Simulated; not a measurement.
# Ba2Ti2As2F2, r2SCAN: a self-consistent calculation at fixed positions

Program: an electronic-structure code (development build), plane waves with its own PAW datasets. The cell is a known structure type with other elements put in, at an estimated volume. It was generated, and needn't be a real material.

## Input

Lengths are in Å, energies in eV and positions fractional. Keys for the starting density, mixing and convergence are left out.

```yaml
crystal:
  lattice:
    - [4.27805584, 0.0, 0.0]
    - [0.0, 4.27805584, 0.0]
    - [0.0, 0.0, 9.73438552]
  atoms:
    - { symbol: Ba, position: [0.25, 0.25, 0.33177] }
    - { symbol: Ba, position: [0.75, 0.75, 0.66823] }
    - { symbol: Ti, position: [0.25, 0.75, 0.0] }
    - { symbol: Ti, position: [0.75, 0.25, 0.0] }
    - { symbol: As, position: [0.75, 0.75, 0.1491] }
    - { symbol: As, position: [0.25, 0.25, 0.8509] }
    - { symbol: F, position: [0.25, 0.75, 0.5] }
    - { symbol: F, position: [0.75, 0.25, 0.5] }
kpoints:
  mp_grid: { grid: [4, 4, 2], shift: [0.5, 0.5, 0.5] }
magnetization:
  spin_polarized: true
scf:
  occupations: { method: fermi_dirac }
hamiltonian:
  pseudopotentials: { kind: paw }
  xc: r2scan
basis:
  ecutwfc: 500
```

## Result

- Free energy: -28298.4789 eV per cell, -3537.3099 eV per atom (its zero depends on the PAW datasets)
- Energy extrapolated to zero smearing: -28298.4042 eV per cell
- Valence electrons: 88
- k-points at the start of the run: 3
- Spin: collinear, with every site's spin moment under 0.01 μB

Electrons near each atom are the smooth valence density's integral over a sphere (radii in Å: Ba 1.40, Ti 1.40, As 1.40, F 0.96). The spheres may overlap, only waves up to 11 Å⁻¹ are summed, and the values aren't ionic charges.

| Atom | Electrons |
|---|---|
| Ba 1 | 7.34 |
| Ba 2 | 7.34 |
| Ti 3 | 10.91 |
| Ti 4 | 10.91 |
| As 5 | 14.34 |
| As 6 | 14.34 |
| F 7 | 6.73 |
| F 8 | 6.73 |

Long-wave Fourier components of the smooth valence density, as its integral over the cell times exp(-iG·r), in electrons:

| h k l | d, Å | Re | Im |
|---|---|---|---|
| 0 0 1 | 9.734 | 17.3 | 0.00 |
| 0 0 2 | 4.867 | 18.3 | 0.00 |
| 0 1 1 | 3.917 | 10.1 | 0.00 |
| 0 1 -1 | 3.917 | -10.1 | 0.00 |
| 1 0 1 | 3.917 | 10.1 | 0.00 |
| 1 0 -1 | 3.917 | -10.1 | 0.00 |
| 0 0 3 | 3.245 | -8.41 | 0.00 |
| 0 1 2 | 3.213 | 26.8 | 0.00 |
| 0 1 -2 | 3.213 | -26.8 | 0.00 |
| 1 0 2 | 3.213 | 26.8 | 0.00 |
| 1 0 -2 | 3.213 | -26.8 | 0.00 |
| 1 1 0 | 3.025 | -1.69 | 0.00 |
| 1 -1 0 | 3.025 | 1.69 | 0.00 |
| 1 1 1 | 2.889 | -5.40 | 0.00 |

This state isn't known to be the ground state.
